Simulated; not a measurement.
# ZrF6Pd2, a composed functional: a self-consistent calculation at fixed positions

Program: an electronic-structure code (development build), plane waves with its own PAW datasets. The cell is a known structure type with other elements put in, at an estimated volume. It was generated, and needn't be a real material.

## Input

Lengths are in Å, energies in eV and positions fractional. Keys for the starting density, mixing and convergence are left out.

```yaml
crystal:
  lattice:
    - [2.55136672, 4.41909303, 0.0]
    - [-2.55136672, 4.41909303, 0.0]
    - [0.0, 0.0, 4.77922819]
  atoms:
    - { symbol: Zr, position: [0.0, 0.0, 0.0] }
    - { symbol: F, position: [0.6724, 0.3276, 0.255] }
    - { symbol: F, position: [0.0, 0.6724, 0.255] }
    - { symbol: F, position: [0.3276, 0.0, 0.255] }
    - { symbol: F, position: [0.0, 0.3276, 0.745] }
    - { symbol: F, position: [0.3276, 0.6724, 0.745] }
    - { symbol: F, position: [0.6724, 0.0, 0.745] }
    - { symbol: Pd, position: [0.3333, 0.3334, 0.5] }
    - { symbol: Pd, position: [0.6667, 0.6666, 0.5] }
kpoints:
  mp_grid: { grid: [4, 4, 4], shift: [0.0, 0.0, 0.0] }
magnetization:
  spin_polarized: false
scf:
  occupations: { method: fermi_dirac, width: 0.0226 }
  lower_state_search: "off"
hamiltonian:
  pseudopotentials: { kind: paw }
  xc: { exchange: r2scan, correlation: pbe }
basis:
  ecutwfc: 500
```

## Result

- Free energy: -23023.6617 eV per cell, -2558.1846 eV per atom (its zero depends on the PAW datasets)
- Energy extrapolated to zero smearing: -23023.6502 eV per cell
- Valence electrons: 90
- k-points at the start of the run: 24
- Spin: not polarised

Electrons near each atom are the smooth valence density's integral over a sphere (radii in Å: Zr 1.40, F 0.96, Pd 1.40). The spheres may overlap, only waves up to 11 Å⁻¹ are summed, and the values aren't ionic charges.

| Atom | Electrons |
|---|---|
| Zr 1 | 10.23 |
| F 2 | 6.83 |
| F 3 | 6.83 |
| F 4 | 6.83 |
| F 5 | 6.83 |
| F 6 | 6.83 |
| F 7 | 6.83 |
| Pd 8 | 17.61 |
| Pd 9 | 17.61 |

Long-wave Fourier components of the smooth valence density, as its integral over the cell times exp(-iG·r), in electrons:

| h k l | d, Å | Re | Im |
|---|---|---|---|
| 0 0 1 | 4.779 | -22.6 | 0.00 |
| 0 1 0 | 4.419 | -5.69 | 0.00 |
| 1 0 0 | 4.419 | -5.67 | 0.00 |
| 1 1 0 | 4.419 | -5.67 | 0.00 |
| 0 1 1 | 3.245 | 18.7 | 0.00 |
| 0 1 -1 | 3.245 | 18.7 | 0.00 |
| 1 0 1 | 3.245 | 18.7 | 0.00 |
| 1 0 -1 | 3.245 | 18.7 | 0.00 |
| 1 1 1 | 3.245 | 18.7 | 0.00 |
| 1 1 -1 | 3.245 | 18.7 | 0.00 |
| 1 2 0 | 2.551 | 10.3 | 0.00 |
| 1 -1 0 | 2.551 | 10.3 | 0.00 |
| 2 1 0 | 2.551 | 10.3 | 0.00 |
| 0 0 2 | 2.390 | -4.87 | 0.00 |

This state isn't known to be the ground state.
